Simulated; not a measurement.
# Pt10Sr2, a composed functional: a self-consistent calculation at fixed positions

Program: an electronic-structure code (development build), plane waves with its own PAW datasets. The cell is strained, with displaced atoms. It was generated, and needn't be a real material.

## Input

Lengths are in Å, energies in eV and positions fractional. Keys for the starting density, mixing and convergence are left out.

```yaml
crystal:
  lattice:
    - [5.444065, -0.062155, -0.022882]
    - [-2.794363, 4.869612, 4.466422]
    - [2.757358, -4.756405, 4.322292]
  atoms:
    - { symbol: Pt, position: [0.495763, 0.250094, 0.255082] }
    - { symbol: Pt, position: [0.504409, 0.746843, 0.753411] }
    - { symbol: Pt, position: [0.488186, 0.497817, 0.002554] }
    - { symbol: Pt, position: [0.491775, 0.989876, 0.500978] }
    - { symbol: Pt, position: [0.004358, 0.499569, 0.003115] }
    - { symbol: Pt, position: [0.010899, 0.003815, 0.498261] }
    - { symbol: Pt, position: [0.326198, 0.825872, 0.169834] }
    - { symbol: Pt, position: [0.334558, 0.334699, 0.670195] }
    - { symbol: Pt, position: [0.673418, 0.660798, 0.329209] }
    - { symbol: Pt, position: [0.654962, 0.165732, 0.827609] }
    - { symbol: Sr, position: [0.99971, 0.998229, 0.993336] }
    - { symbol: Sr, position: [0.011468, 0.498026, 0.496589] }
kpoints:
  mp_grid: { grid: [4, 3, 3], shift: [0.5, 0.5, 0.5] }
magnetization:
  spin_polarized: false
scf:
  occupations: { method: methfessel_paxton, width: 0.0228 }
  lower_state_search: "off"
hamiltonian:
  pseudopotentials: { kind: paw }
  xc: { exchange: { rpw86: 0.84, slater: 0.16 }, correlation: pbe }
basis:
  ecutwfc: 420
```

## Result

- Free energy: -132408.1808 eV per cell, -11034.0151 eV per atom (its zero depends on the PAW datasets)
- Energy extrapolated to zero smearing: -132408.1808 eV per cell
- Valence electrons: 200
- k-points at the start of the run: 18
- Spin: not polarised

Electrons near each atom are the smooth valence density's integral over a sphere (radii in Å: Pt 1.40, Sr 1.40). The spheres may overlap, only waves up to 11 Å⁻¹ are summed, and the values aren't ionic charges.

| Atom | Electrons |
|---|---|
| Pt 1 | 17.02 |
| Pt 2 | 17.02 |
| Pt 3 | 17.06 |
| Pt 4 | 17.03 |
| Pt 5 | 17.07 |
| Pt 6 | 17.05 |
| Pt 7 | 17.06 |
| Pt 8 | 17.06 |
| Pt 9 | 17.03 |
| Pt 10 | 17.01 |
| Sr 11 | 8.08 |
| Sr 12 | 8.09 |

Long-wave Fourier components of the smooth valence density, as its integral over the cell times exp(-iG·r), in electrons:

| h k l | d, Å | Re | Im |
|---|---|---|---|
| 0 1 0 | 6.553 | -1.56 | 0.53 |
| 0 0 1 | 6.389 | -0.29 | -0.38 |
| 0 1 -1 | 4.780 | -45.4 | -0.97 |
| 1 -1 1 | 4.776 | -43.0 | 2.48 |
| 1 0 0 | 4.685 | -43.9 | -4.19 |
| 1 -1 0 | 4.644 | 1.04 | -0.72 |
| 1 0 1 | 4.611 | -0.53 | -1.95 |
| 0 1 1 | 4.393 | -14.6 | 2.13 |
| 1 -2 1 | 3.386 | 3.50 | -0.63 |
| 1 -1 2 | 3.328 | 1.01 | 2.89 |
| 1 1 0 | 3.309 | -0.23 | 0.40 |
| 1 0 -1 | 3.278 | 0.27 | 1.70 |
| 0 2 0 | 3.276 | 10.1 | 0.12 |
| 1 -2 0 | 3.266 | 9.99 | -0.74 |

This state isn't known to be the ground state.
